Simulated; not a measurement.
# Ag2S4Fe2, r2SCAN +U: a self-consistent calculation at fixed positions

Program: an electronic-structure code (development build), plane waves with its own PAW datasets. The cell is disordered. It was generated, and needn't be a real material.

## Input

Lengths are in Å, energies in eV and positions fractional. Keys for the starting density, mixing and convergence are left out.

```yaml
crystal:
  lattice:
    - [6.399254, -0.915959, -0.522302]
    - [0.156278, 5.603363, -0.100032]
    - [1.080239, 0.195423, 5.057839]
  atoms:
    - { symbol: Ag, position: [0.28174, 0.640618, 0.382918] }
    - { symbol: Ag, position: [0.993994, 0.556554, 0.9305] }
    - { symbol: S, position: [0.593656, 0.256609, 0.998959] }
    - { symbol: S, position: [0.486307, 0.673737, 0.849662] }
    - { symbol: S, position: [0.422564, 0.175904, 0.490555] }
    - { symbol: S, position: [0.776704, 0.46118, 0.476186] }
    - { symbol: Fe, position: [0.163883, 0.08647, 0.091493] }
    - { symbol: Fe, position: [0.88019, 0.020203, 0.670809] }
kpoints:
  mp_grid: { grid: [3, 3, 4], shift: [0.0, 0.5, 0.0] }
magnetization:
  spin_polarized: false
scf:
  occupations: { method: fermi_dirac }
  lower_state_search: "off"
hamiltonian:
  pseudopotentials: { kind: paw }
  xc: r2scan
  hubbard:
    projectors: all-electron-ortho-atomic
    sites: [{ species: Fe, l: d, u_eff: 5.79 }]
basis:
  ecutwfc: 500
```

## Result

- Free energy: -27786.4268 eV per cell, -3473.3033 eV per atom (its zero depends on the PAW datasets)
- Energy extrapolated to zero smearing: -27786.3579 eV per cell
- Valence electrons: 94
- k-points at the start of the run: 19
- Spin: not polarised

Electrons near each atom are the smooth valence density's integral over a sphere (radii in Å: Ag 1.40, S 1.32, Fe 1.40). The spheres may overlap, only waves up to 11 Å⁻¹ are summed, and the values aren't ionic charges.

| Atom | Electrons |
|---|---|
| Ag 1 | 17.80 |
| Ag 2 | 17.84 |
| S 3 | 4.99 |
| S 4 | 4.99 |
| S 5 | 5.00 |
| S 6 | 5.02 |
| Fe 7 | 14.70 |
| Fe 8 | 14.64 |

Eigenvalues of the Hubbard occupation matrices (for one spin):

- Fe 7 3d: 0.04 0.17 0.99 1.00 1.00
- Fe 8 3d: 0.05 0.14 0.99 1.00 1.00

Long-wave Fourier components of the smooth valence density, as its integral over the cell times exp(-iG·r), in electrons:

| h k l | d, Å | Re | Im |
|---|---|---|---|
| 1 0 0 | 6.394 | 19.1 | -13.8 |
| 0 1 0 | 5.566 | -4.93 | 3.77 |
| 0 0 1 | 5.133 | 5.85 | 3.34 |
| 1 -1 0 | 4.463 | -6.13 | 2.59 |
| 1 0 1 | 4.273 | -9.08 | 8.11 |
| 1 1 0 | 3.975 | 10.7 | 4.46 |
| 0 1 1 | 3.852 | -1.21 | -1.39 |
| 1 0 -1 | 3.777 | 36.3 | -11.9 |
| 0 1 -1 | 3.700 | -2.10 | -10.6 |
| 1 -1 1 | 3.464 | -4.30 | -14.2 |
| 1 1 1 | 3.320 | -28.6 | -15.4 |
| 1 -1 -1 | 3.279 | 5.18 | -19.1 |
| 2 0 0 | 3.197 | -0.98 | 8.66 |
| 1 1 -1 | 2.992 | -11.0 | -8.19 |

A later search on this cell and these settings reached a state 6.0 meV per atom lower, so the state above isn't the ground state.
